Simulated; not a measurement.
# Br2, PBE: a self-consistent calculation at fixed positions

Program: an electronic-structure code (development build), plane waves with its own PAW datasets. The system is an isolated atom, molecule or cluster in a periodic box.

## Input

Lengths are in Å, energies in eV and positions fractional. Keys for the starting density, mixing and convergence are left out.

```yaml
crystal:
  lattice:
    - [7.539378, 0.0, 0.0]
    - [0.0, 8.159521, 0.0]
    - [0.0, 0.0, 7.897615]
  atoms:
    - { symbol: Br, position: [0.328347, 0.854302, 0.684491] }
    - { symbol: Br, position: [0.138424, 0.578288, 0.84339] }
kpoints:
  mp_grid: { grid: [1, 1, 1], shift: [0.0, 0.0, 0.0] }
magnetization:
  spin_polarized: false
scf:
  occupations: { method: fermi_dirac }
  lower_state_search: "off"
hamiltonian:
  pseudopotentials: { kind: paw }
  xc: pbe
basis:
  ecutwfc: 420
```

## Result

- Free energy: -5564.8825 eV per cell, -2782.4412 eV per atom (its zero depends on the PAW datasets)
- Energy extrapolated to zero smearing: -5564.8133 eV per cell
- Valence electrons: 14
- k-points at the start of the run: 1
- Spin: not polarised

Electrons near each atom are the smooth valence density's integral over a sphere (radii in Å: Br 1.40). The spheres may overlap, only waves up to 11 Å⁻¹ are summed, and the values aren't ionic charges.

| Atom | Electrons |
|---|---|
| Br 1 | 5.72 |
| Br 2 | 5.72 |

Long-wave Fourier components of the smooth valence density, as its integral over the cell times exp(-iG·r), in electrons:

| h k l | d, Å | Re | Im |
|---|---|---|---|
| 0 1 0 | 8.159 | -1.69 | 7.88 |
| 0 0 1 | 7.898 | 0.94 | 10.7 |
| 1 0 0 | 7.539 | 1.04 | -9.93 |
| 0 1 1 | 5.675 | -9.88 | -1.23 |
| 0 1 -1 | 5.675 | 2.20 | 0.68 |
| 1 1 0 | 5.537 | 1.18 | 0.39 |
| 1 -1 0 | 5.537 | -10.1 | 1.09 |
| 1 0 1 | 5.453 | 10.4 | 0.17 |
| 1 0 -1 | 5.453 | -4.82 | -0.94 |
| 1 1 1 | 4.534 | -1.21 | 5.18 |
| 1 1 -1 | 4.534 | -1.41 | 3.30 |
| 1 -1 1 | 4.534 | -1.29 | -6.51 |
| 1 -1 -1 | 4.534 | 0.18 | 8.89 |
| 0 2 0 | 4.080 | 1.20 | 0.54 |

This state isn't known to be the ground state.
